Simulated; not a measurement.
# TmRb, PBEsol: a self-consistent calculation at fixed positions

Program: an electronic-structure code (development build), plane waves with its own PAW datasets. The cell is a known structure type with other elements put in, at an estimated volume. It was generated, and needn't be a real material.

## Input

Lengths are in Å, energies in eV and positions fractional. Keys for the starting density, mixing and convergence are left out.

```yaml
crystal:
  lattice:
    - [0.0, 3.109828, 3.109828]
    - [3.109828, 0.0, 3.109828]
    - [3.109828, 3.109828, 0.0]
  atoms:
    - { symbol: Tm, position: [0.0, 0.0, 0.0] }
    - { symbol: Rb, position: [0.5, 0.5, 0.5] }
kpoints:
  mp_grid: { grid: [5, 5, 5], shift: [0.0, 0.0, 0.0] }
magnetization:
  spin_polarized: false
scf:
  occupations: { method: fermi_dirac }
  lower_state_search: "off"
hamiltonian:
  pseudopotentials: { kind: paw }
  xc: pbesol
basis:
  ecutwfc: 420
```

## Result

- Free energy: -16009.7422 eV per cell, -8004.8711 eV per atom (its zero depends on the PAW datasets)
- Energy extrapolated to zero smearing: -16009.5618 eV per cell
- Valence electrons: 32
- k-points at the start of the run: 10
- Spin: not polarised

Electrons near each atom are the smooth valence density's integral over a sphere (radii in Å: Tm 1.40, Rb 1.40). The spheres may overlap, only waves up to 11 Å⁻¹ are summed, and the values aren't ionic charges.

| Atom | Electrons |
|---|---|
| Tm 1 | 20.98 |
| Rb 2 | 7.67 |

Long-wave Fourier components of the smooth valence density, as its integral over the cell times exp(-iG·r), in electrons:

| h k l | d, Å | Re | Im |
|---|---|---|---|
| 0 0 1 | 3.591 | 12.3 | 0.00 |
| 0 1 0 | 3.591 | 12.3 | 0.00 |
| 1 0 0 | 3.591 | 12.3 | 0.00 |
| 1 1 1 | 3.591 | 12.3 | 0.00 |
| 0 1 1 | 3.110 | 20.3 | 0.00 |
| 1 0 1 | 3.110 | 20.3 | 0.00 |
| 1 1 0 | 3.110 | 20.3 | 0.00 |
| 0 1 -1 | 2.199 | 15.2 | 0.00 |
| 1 0 -1 | 2.199 | 15.2 | 0.00 |
| 1 1 2 | 2.199 | 15.2 | 0.00 |
| 1 2 1 | 2.199 | 15.2 | 0.00 |
| 1 -1 0 | 2.199 | 15.2 | 0.00 |
| 2 1 1 | 2.199 | 15.2 | 0.00 |
| 0 1 2 | 1.875 | 9.50 | 0.00 |

This state isn't known to be the ground state.
